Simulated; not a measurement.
# Cl6Se2Pt, a composed functional: a self-consistent calculation at fixed positions

Program: an electronic-structure code (development build), plane waves with its own PAW datasets. The cell is a known structure type with other elements put in, then strained and with its atoms displaced. It was generated, and needn't be a real material.

## Input

Lengths are in Å, energies in eV and positions fractional. Keys for the starting density, mixing and convergence are left out.

```yaml
crystal:
  lattice:
    - [4.434499, -0.00141, 0.001726]
    - [-0.539517, 6.943944, 0.002832]
    - [-1.180546, -2.135177, 7.972994]
  atoms:
    - { symbol: Cl, position: [0.403479, 0.015151, 0.265088] }
    - { symbol: Cl, position: [0.610858, 0.986354, 0.709345] }
    - { symbol: Cl, position: [0.238574, 0.300377, 0.043242] }
    - { symbol: Cl, position: [0.764419, 0.692489, 0.943215] }
    - { symbol: Se, position: [0.178278, 0.279203, 0.25071] }
    - { symbol: Se, position: [0.813628, 0.7725, 0.731636] }
    - { symbol: Pt, position: [0.451464, 0.515215, 0.507451] }
    - { symbol: Cl, position: [0.142668, 0.3595, 0.643639] }
    - { symbol: Cl, position: [0.815005, 0.629715, 0.359162] }
kpoints:
  mp_grid: { grid: [4, 3, 3], shift: [0.0, 0.0, 0.0] }
magnetization:
  spin_polarized: false
scf:
  occupations: { method: fermi_dirac }
  lower_state_search: "off"
hamiltonian:
  pseudopotentials: { kind: paw }
  xc:
    exchange: { pbe: { weight: 1.0, kappa: 1.095, mu: 0.1477 } }
    correlation: pbe
total_charge: 2
basis:
  ecutwfc: 420
```

## Result

- Free energy: -29671.7389 eV per cell, -3296.8599 eV per atom (its zero depends on the PAW datasets)
- Energy extrapolated to zero smearing: -29671.6298 eV per cell
- Valence electrons: 90
- k-points at the start of the run: 19
- Spin: not polarised

Electrons near each atom are the smooth valence density's integral over a sphere (radii in Å: Cl 1.28, Se 1.40, Pt 1.40). The spheres may overlap, only waves up to 11 Å⁻¹ are summed, and the values aren't ionic charges.

| Atom | Electrons |
|---|---|
| Cl 1 | 6.08 |
| Cl 2 | 6.53 |
| Cl 3 | 6.54 |
| Cl 4 | 6.25 |
| Se 5 | 15.61 |
| Se 6 | 15.82 |
| Pt 7 | 16.88 |
| Cl 8 | 6.12 |
| Cl 9 | 6.07 |

Long-wave Fourier components of the smooth valence density, as its integral over the cell times exp(-iG·r), in electrons:

| h k l | d, Å | Re | Im |
|---|---|---|---|
| 0 0 1 | 7.974 | -16.5 | 1.00 |
| 0 1 0 | 6.708 | -16.5 | 1.29 |
| 0 1 -1 | 5.945 | 39.7 | -6.58 |
| 0 1 1 | 4.583 | -10.4 | 0.34 |
| 1 0 0 | 4.360 | -4.56 | -2.83 |
| 1 0 -1 | 4.124 | 35.9 | 1.52 |
| 0 0 2 | 3.987 | -14.3 | -4.63 |
| 0 1 -2 | 3.898 | -13.3 | 2.44 |
| 1 -1 0 | 3.868 | 37.8 | 9.36 |
| 1 0 1 | 3.584 | -13.0 | 1.59 |
| 1 1 -1 | 3.550 | 1.91 | -4.46 |
| 1 -1 1 | 3.483 | -6.95 | -2.80 |
| 1 -1 -1 | 3.478 | -5.17 | -7.44 |
| 1 1 0 | 3.475 | -31.9 | 4.33 |

This state isn't known to be the ground state.
